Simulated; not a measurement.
# Se4Sb4I4, a composed functional: a self-consistent calculation at fixed positions

Program: an electronic-structure code (development build), plane waves with its own PAW datasets. The cell is a known structure type with other elements put in, at an estimated volume, with no exact symmetry. It was generated, and needn't be a real material.

## Input

Lengths are in Å, energies in eV and positions fractional. Keys for the starting density, mixing and convergence are left out.

```yaml
crystal:
  lattice:
    - [8.89091756, -0.06094315, -0.18184878]
    - [-0.07245941, 10.64991509, -0.00869912]
    - [-0.08750969, -0.00352093, 4.34623952]
  atoms:
    - { symbol: Se, position: [0.855048, 0.059958, 0.26176] }
    - { symbol: Se, position: [0.16234, 0.963773, 0.799358] }
    - { symbol: Se, position: [0.357456, 0.451184, 0.193348] }
    - { symbol: Se, position: [0.676969, 0.55108, 0.732826] }
    - { symbol: Sb, position: [0.091697, 0.116093, 0.250466] }
    - { symbol: Sb, position: [0.917606, 0.871865, 0.713039] }
    - { symbol: Sb, position: [0.61826, 0.339853, 0.245633] }
    - { symbol: Sb, position: [0.359568, 0.619736, 0.769529] }
    - { symbol: I, position: [0.485256, 0.836675, 0.261398] }
    - { symbol: I, position: [0.472769, 0.151925, 0.73864] }
    - { symbol: I, position: [0.990043, 0.686294, 0.258847] }
    - { symbol: I, position: [0.990194, 0.302015, 0.71381] }
kpoints:
  mp_grid: { grid: [2, 2, 4], shift: [0.0, 0.5, 0.5] }
magnetization:
  spin_polarized: false
scf:
  occupations: { method: fermi_dirac }
  lower_state_search: "off"
hamiltonian:
  pseudopotentials: { kind: paw }
  xc: { exchange: { pbe: 0.87, rpbe: 0.13 }, correlation: pbe }
basis:
  ecutwfc: 420
```

## Result

- Free energy: -77878.9205 eV per cell, -6489.9100 eV per atom (its zero depends on the PAW datasets)
- Energy extrapolated to zero smearing: -77878.9189 eV per cell
- Valence electrons: 192
- k-points at the start of the run: 8
- Spin: not polarised

Electrons near each atom are the smooth valence density's integral over a sphere (radii in Å: Se 1.40, Sb 1.40, I 1.40). The spheres may overlap, only waves up to 11 Å⁻¹ are summed, and the values aren't ionic charges.

| Atom | Electrons |
|---|---|
| Se 1 | 15.31 |
| Se 2 | 15.16 |
| Se 3 | 15.00 |
| Se 4 | 14.73 |
| Sb 5 | 13.27 |
| Sb 6 | 13.00 |
| Sb 7 | 12.78 |
| Sb 8 | 12.82 |
| I 9 | 15.02 |
| I 10 | 15.02 |
| I 11 | 15.06 |
| I 12 | 15.07 |

Long-wave Fourier components of the smooth valence density, as its integral over the cell times exp(-iG·r), in electrons:

| h k l | d, Å | Re | Im |
|---|---|---|---|
| 0 1 0 | 10.649 | 8.75 | -3.29 |
| 1 0 0 | 8.885 | 5.82 | -3.36 |
| 1 -1 0 | 6.869 | 27.5 | -5.32 |
| 1 1 0 | 6.777 | 34.4 | -2.83 |
| 0 2 0 | 5.325 | 9.41 | -7.09 |
| 1 -2 0 | 4.595 | -1.61 | -1.48 |
| 1 2 0 | 4.540 | -7.84 | -10.6 |
| 2 0 0 | 4.442 | 40.1 | 12.6 |
| 0 0 1 | 4.343 | -0.26 | -0.57 |
| 2 -1 0 | 4.120 | 28.1 | 0.14 |
| 2 1 0 | 4.080 | -0.06 | -4.46 |
| 0 1 -1 | 4.025 | -0.54 | 2.06 |
| 0 1 1 | 4.019 | -4.74 | -1.39 |
| 1 0 -1 | 3.966 | -10.6 | -12.0 |

This state isn't known to be the ground state.
